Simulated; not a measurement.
# Br2Ti, a composed functional: a self-consistent calculation at fixed positions

Program: an electronic-structure code (development build), plane waves with its own PAW datasets. The cell matches entry 1535971 of the Crystallography Open Database, at 1.004 times its volume per atom.

## Input

Lengths are in Å, energies in eV and positions fractional. Keys for the starting density, mixing and convergence are left out.

```yaml
crystal:
  lattice:
    - [3.63392407, 0.0, 0.0]
    - [-1.81696203, 3.14707437, 0.0]
    - [0.0, 0.0, 6.50080877]
  atoms:
    - { symbol: Br, position: [0.3333, 0.6667, 0.25] }
    - { symbol: Br, position: [0.6667, 0.3333, 0.75] }
    - { symbol: Ti, position: [0.0, 0.0, 0.0], spin: 1.0 }
kpoints:
  mp_grid: { grid: [6, 6, 3], shift: [0, 0, 0] }
magnetization:
  spin_polarized: true
scf:
  occupations: { method: fermi_dirac }
hamiltonian:
  pseudopotentials: { kind: paw }
  xc: { exchange: pbesol, correlation: pbesol, exx: { coeff: 0.141 } }
basis:
  ecutwfc: 420
```

## Result

- Free energy: -7971.3157 eV per cell, -2657.1052 eV per atom (its zero depends on the PAW datasets)
- Energy extrapolated to zero smearing: -7971.3141 eV per cell
- Valence electrons: 26
- k-points at the start of the run: 34
- Spin: collinear
- Total spin moment of the cell: about 2.0 μB

Electrons near each atom are the smooth valence density's integral over a sphere (radii in Å: Br 1.40, Ti 1.40). The spheres may overlap, only waves up to 11 Å⁻¹ are summed, and the values aren't ionic charges. The spin moments are the program's own, from other spheres that don't overlap.

| Atom | Electrons | Spin moment, μB |
|---|---|---|
| Br 1 | 6.17 | 0.00 |
| Br 2 | 6.17 | 0.00 |
| Ti 3 | 10.81 | 1.55 |

Long-wave Fourier components of the smooth valence density, as its integral over the cell times exp(-iG·r), in electrons:

| h k l | d, Å | Re | Im |
|---|---|---|---|
| 0 0 1 | 6.501 | 10.5 | 0.00 |
| 0 0 2 | 3.250 | 1.25 | 0.00 |
| 1 0 0 | 3.147 | 4.45 | 0.00 |
| 0 1 0 | 3.147 | 4.45 | 0.00 |
| 1 -1 0 | 3.147 | 4.45 | 0.00 |
| 1 0 1 | 2.833 | 2.56 | 0.00 |
| 1 0 -1 | 2.833 | 11.3 | 0.00 |
| 0 1 1 | 2.833 | 11.3 | 0.00 |
| 0 1 -1 | 2.833 | 2.56 | 0.00 |
| 1 -1 1 | 2.833 | 11.3 | 0.00 |
| 1 -1 -1 | 2.833 | 2.56 | 0.00 |
| 0 1 2 | 2.261 | 7.09 | 0.00 |
| 0 1 -2 | 2.261 | 7.02 | 0.00 |
| 1 0 2 | 2.261 | 7.02 | 0.00 |

This state isn't known to be the ground state.
